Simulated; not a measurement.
# Zn4P4Yb2, PBE: a self-consistent calculation at fixed positions

Program: an electronic-structure code (development build), plane waves with its own PAW datasets. The cell is strained, with displaced atoms. It was generated, and needn't be a real material.

## Input

Lengths are in Å, energies in eV and positions fractional. Keys for the starting density, mixing and convergence are left out.

```yaml
crystal:
  lattice:
    - [5.92435, 3.485227, 0.104915]
    - [-1.979436, 3.493286, -0.094546]
    - [2.139144, 3.403026, 6.935045]
  atoms:
    - { symbol: Zn, position: [0.344733, 0.665991, 0.618522] }
    - { symbol: Zn, position: [0.833283, 0.180973, 0.65369] }
    - { symbol: Zn, position: [0.141082, 0.774165, 0.370004] }
    - { symbol: Zn, position: [0.641014, 0.32807, 0.368058] }
    - { symbol: P, position: [0.036218, 0.395915, 0.259265] }
    - { symbol: P, position: [0.547754, 0.857267, 0.260231] }
    - { symbol: P, position: [0.435048, 0.119299, 0.747971] }
    - { symbol: P, position: [0.968633, 0.629863, 0.735188] }
    - { symbol: Yb, position: [0.998192, 0.017883, 0.011531] }
    - { symbol: Yb, position: [0.496354, 0.521686, 0.013016] }
kpoints:
  mp_grid: { grid: [3, 5, 3], shift: [0.0, 0.5, 0.5] }
magnetization:
  spin_polarized: false
scf:
  occupations: { method: fermi_dirac }
  lower_state_search: "off"
hamiltonian:
  pseudopotentials: { kind: paw }
  xc: pbe
basis:
  ecutwfc: 420
```

## Result

- Free energy: -43895.4127 eV per cell, -4389.5413 eV per atom (its zero depends on the PAW datasets)
- Energy extrapolated to zero smearing: -43895.3599 eV per cell
- Valence electrons: 116
- k-points at the start of the run: 23
- Spin: not polarised

Electrons near each atom are the smooth valence density's integral over a sphere (radii in Å: Zn 1.40, P 1.39, Yb 1.40). The spheres may overlap, only waves up to 11 Å⁻¹ are summed, and the values aren't ionic charges.

| Atom | Electrons |
|---|---|
| Zn 1 | 11.47 |
| Zn 2 | 11.31 |
| Zn 3 | 11.43 |
| Zn 4 | 11.43 |
| P 5 | 4.73 |
| P 6 | 4.75 |
| P 7 | 4.64 |
| P 8 | 4.70 |
| Yb 9 | 22.09 |
| Yb 10 | 22.08 |

Long-wave Fourier components of the smooth valence density, as its integral over the cell times exp(-iG·r), in electrons:

| h k l | d, Å | Re | Im |
|---|---|---|---|
| 0 0 1 | 6.922 | 13.4 | -3.00 |
| 1 0 1 | 6.230 | 0.56 | 1.73 |
| 1 0 0 | 6.081 | -0.32 | -0.37 |
| 0 1 0 | 3.902 | -4.14 | 1.69 |
| 1 0 2 | 3.886 | -2.21 | -2.80 |
| 0 1 1 | 3.806 | 6.11 | 1.41 |
| 1 0 -1 | 3.778 | 1.62 | 0.27 |
| 1 1 1 | 3.490 | 13.5 | -8.70 |
| 0 0 2 | 3.461 | 21.8 | -4.87 |
| 1 -1 0 | 3.438 | 11.9 | 5.37 |
| 2 0 1 | 3.435 | 12.3 | -3.68 |
| 1 -1 1 | 3.150 | 31.2 | 2.38 |
| 1 1 0 | 3.149 | 59.6 | 0.93 |
| 2 0 2 | 3.115 | 60.4 | -1.17 |

This state isn't known to be the ground state.
